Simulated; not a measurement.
# Cd2Pd2, PBE: a self-consistent calculation at fixed positions

Program: an electronic-structure code (development build), plane waves with its own PAW datasets. The cell matches entry 1524979 of the Crystallography Open Database, at 0.963 times its volume per atom.

## Input

Lengths are in Å, energies in eV and positions fractional. Keys for the starting density, mixing and convergence are left out.

```yaml
crystal:
  lattice:
    - [5.97937367, 0.0, 0.0]
    - [0.0, 2.98968684, 0.0]
    - [0.0, 0.0, 3.58553075]
  atoms:
    - { symbol: Cd, position: [0.0, 0.0, 0.0] }
    - { symbol: Cd, position: [0.5, 0.0, 0.0] }
    - { symbol: Pd, position: [0.25, 0.5, 0.5] }
    - { symbol: Pd, position: [0.75, 0.5, 0.5] }
kpoints:
  mp_grid: { grid: [3, 6, 5], shift: [0.5, 0.5, 0.0] }
magnetization:
  spin_polarized: false
scf:
  occupations: { method: fermi_dirac }
hamiltonian:
  pseudopotentials: { kind: paw }
  xc: pbe
basis:
  ecutwfc: 420
```

## Result

- Free energy: -30456.0763 eV per cell, -7614.0191 eV per atom (its zero depends on the PAW datasets)
- Energy extrapolated to zero smearing: -30456.0534 eV per cell
- Valence electrons: 76
- k-points at the start of the run: 18
- Spin: not polarised

Electrons near each atom are the smooth valence density's integral over a sphere (radii in Å: Cd 1.40, Pd 1.40). The spheres may overlap, only waves up to 11 Å⁻¹ are summed, and the values aren't ionic charges.

| Atom | Electrons |
|---|---|
| Cd 1 | 18.98 |
| Cd 2 | 18.98 |
| Pd 3 | 17.37 |
| Pd 4 | 17.37 |

Long-wave Fourier components of the smooth valence density, as its integral over the cell times exp(-iG·r), in electrons:

| h k l | d, Å | Re | Im |
|---|---|---|---|
| 0 0 1 | 3.586 | 3.49 | 0.00 |
| 0 1 0 | 2.990 | 3.58 | 0.00 |
| 2 0 0 | 2.990 | 3.58 | 0.00 |
| 0 1 1 | 2.296 | 39.4 | 0.00 |
| 0 1 -1 | 2.296 | 39.4 | 0.00 |
| 2 0 1 | 2.296 | 39.4 | 0.00 |
| 2 0 -1 | 2.296 | 39.4 | 0.00 |
| 2 1 0 | 2.114 | 35.8 | 0.00 |
| 2 -1 0 | 2.114 | 35.8 | 0.00 |
| 2 1 1 | 1.821 | 3.57 | 0.00 |
| 2 1 -1 | 1.821 | 3.57 | 0.00 |
| 2 -1 1 | 1.821 | 3.57 | 0.00 |
| 2 -1 -1 | 1.821 | 3.57 | 0.00 |
| 0 0 2 | 1.793 | 28.2 | 0.00 |

This state isn't known to be the ground state.
